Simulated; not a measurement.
# Cu4Nd4Mg2, PBE: a self-consistent calculation at fixed positions

Program: an electronic-structure code (development build), plane waves with its own PAW datasets. The cell is strained, with displaced atoms. It was generated, and needn't be a real material.

## Input

Lengths are in Å, energies in eV and positions fractional. Keys for the starting density, mixing and convergence are left out.

```yaml
crystal:
  lattice:
    - [7.739432, -0.045522, -0.078458]
    - [-0.045522, 7.841423, -0.080545]
    - [-0.038714, -0.039744, 3.897636]
  atoms:
    - { symbol: Cu, position: [0.372748, 0.847999, 0.969436] }
    - { symbol: Cu, position: [0.074452, 0.392692, 0.033147] }
    - { symbol: Cu, position: [0.611056, 0.119064, 0.950637] }
    - { symbol: Cu, position: [0.879885, 0.596694, 0.00628] }
    - { symbol: Nd, position: [0.181079, 0.662068, 0.506293] }
    - { symbol: Nd, position: [0.354058, 0.142654, 0.504648] }
    - { symbol: Nd, position: [0.810373, 0.336385, 0.499729] }
    - { symbol: Nd, position: [0.660333, 0.838097, 0.498267] }
    - { symbol: Mg, position: [0.002954, 0.00957, 0.953377] }
    - { symbol: Mg, position: [0.480983, 0.507206, 0.063071] }
kpoints:
  mp_grid: { grid: [3, 3, 5], shift: [0.5, 0.0, 0.5] }
magnetization:
  spin_polarized: false
scf:
  occupations: { method: fermi_dirac }
  lower_state_search: "off"
hamiltonian:
  pseudopotentials: { kind: paw }
  xc: pbe
basis:
  ecutwfc: 420
```

## Result

- Free energy: -59666.5929 eV per cell, -5966.6593 eV per atom (its zero depends on the PAW datasets)
- Energy extrapolated to zero smearing: -59665.3640 eV per cell
- Valence electrons: 152
- k-points at the start of the run: 23
- Spin: not polarised

Electrons near each atom are the smooth valence density's integral over a sphere (radii in Å: Cu 1.40, Nd 1.40, Mg 1.40). The spheres may overlap, only waves up to 11 Å⁻¹ are summed, and the values aren't ionic charges.

| Atom | Electrons |
|---|---|
| Cu 1 | 18.58 |
| Cu 2 | 18.62 |
| Cu 3 | 18.60 |
| Cu 4 | 18.61 |
| Nd 5 | 11.56 |
| Nd 6 | 11.57 |
| Nd 7 | 11.54 |
| Nd 8 | 11.52 |
| Mg 9 | 8.85 |
| Mg 10 | 8.91 |

Long-wave Fourier components of the smooth valence density, as its integral over the cell times exp(-iG·r), in electrons:

| h k l | d, Å | Re | Im |
|---|---|---|---|
| 0 1 0 | 7.840 | -3.98 | 2.16 |
| 1 0 0 | 7.738 | -1.41 | 2.51 |
| 1 -1 0 | 5.540 | -42.3 | 1.19 |
| 1 1 0 | 5.474 | -24.8 | -5.96 |
| 0 2 0 | 3.920 | 7.15 | -2.71 |
| 0 0 1 | 3.896 | 43.5 | 3.76 |
| 2 0 0 | 3.869 | 10.9 | 4.84 |
| 0 1 -1 | 3.518 | -5.00 | -12.2 |
| 1 -2 0 | 3.514 | -2.72 | -1.10 |
| 1 0 -1 | 3.509 | 7.73 | 4.72 |
| 2 -1 0 | 3.486 | 14.9 | 2.31 |
| 1 2 0 | 3.480 | 22.5 | 8.70 |
| 0 1 1 | 3.461 | -6.17 | 14.4 |
| 2 1 0 | 3.453 | -22.0 | -14.2 |

This state isn't known to be the ground state.
